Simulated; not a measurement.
# Cu4Ge5Ce2, a composed functional: a self-consistent calculation at fixed positions

Program: an electronic-structure code (development build), plane waves with its own PAW datasets. The cell is a known structure type with other elements put in, at an estimated volume. It was generated, and needn't be a real material.

## Input

Lengths are in Å, energies in eV and positions fractional. Keys for the starting density, mixing and convergence are left out.

```yaml
crystal:
  lattice:
    - [0.0, 4.134587, 0.0]
    - [4.134587, 0.0, 0.0]
    - [2.067293, 2.067293, -11.697867]
  atoms:
    - { symbol: Cu, position: [0.444, 0.444, 0.112] }
    - { symbol: Ge, position: [0.149, 0.149, 0.702] }
    - { symbol: Cu, position: [0.539, 0.539, 0.922] }
    - { symbol: Ce, position: [0.683, 0.683, 0.634] }
    - { symbol: Ce, position: [0.0, 0.0, 0.0] }
    - { symbol: Ge, position: [0.289, 0.789, 0.422] }
    - { symbol: Ge, position: [0.789, 0.289, 0.422] }
    - { symbol: Ge, position: [0.401, 0.901, 0.198] }
    - { symbol: Ge, position: [0.901, 0.401, 0.198] }
    - { symbol: Cu, position: [0.096, 0.596, 0.808] }
    - { symbol: Cu, position: [0.596, 0.096, 0.808] }
kpoints:
  mp_grid: { grid: [5, 5, 2], shift: [0.0, 0.0, 0.5] }
magnetization:
  spin_polarized: false
scf:
  occupations: { method: fermi_dirac, width: 0.0648 }
  lower_state_search: standard
hamiltonian:
  pseudopotentials: { kind: paw }
  xc: { exchange: r2scan, correlation: pbe }
basis:
  ecutwfc: 500
```

## Result

- Free energy: -61213.5244 eV per cell, -5564.8659 eV per atom (its zero depends on the PAW datasets)
- Energy extrapolated to zero smearing: -61213.4514 eV per cell
- Valence electrons: 170
- k-points at the start of the run: 15
- Spin: not polarised

Electrons near each atom are the smooth valence density's integral over a sphere (radii in Å: Cu 1.40, Ge 1.40, Ce 1.40). The spheres may overlap, only waves up to 11 Å⁻¹ are summed, and the values aren't ionic charges.

| Atom | Electrons |
|---|---|
| Cu 1 | 19.19 |
| Ge 2 | 13.20 |
| Cu 3 | 18.82 |
| Ce 4 | 9.40 |
| Ce 5 | 9.46 |
| Ge 6 | 12.68 |
| Ge 7 | 12.68 |
| Ge 8 | 13.02 |
| Ge 9 | 13.02 |
| Cu 10 | 18.81 |
| Cu 11 | 18.81 |

Long-wave Fourier components of the smooth valence density, as its integral over the cell times exp(-iG·r), in electrons:

| h k l | d, Å | Re | Im |
|---|---|---|---|
| 0 0 1 | 11.698 | 28.3 | 14.3 |
| 0 0 2 | 5.849 | -21.7 | 10.2 |
| 0 1 0 | 4.072 | -20.4 | -4.50 |
| 0 1 1 | 4.072 | -20.4 | 4.50 |
| 1 0 0 | 4.072 | -20.4 | -4.50 |
| 1 0 1 | 4.072 | -20.4 | 4.50 |
| 0 0 3 | 3.899 | -35.1 | -25.3 |
| 0 1 2 | 3.653 | -17.9 | 8.43 |
| 1 0 2 | 3.653 | -17.9 | 8.43 |
| 0 1 -1 | 3.653 | -17.9 | -8.43 |
| 1 0 -1 | 3.653 | -17.9 | -8.43 |
| 0 1 3 | 3.098 | -1.87 | -6.87 |
| 1 0 3 | 3.098 | -1.87 | -6.87 |
| 0 1 -2 | 3.098 | -1.87 | 6.87 |

This state isn't known to be the ground state.
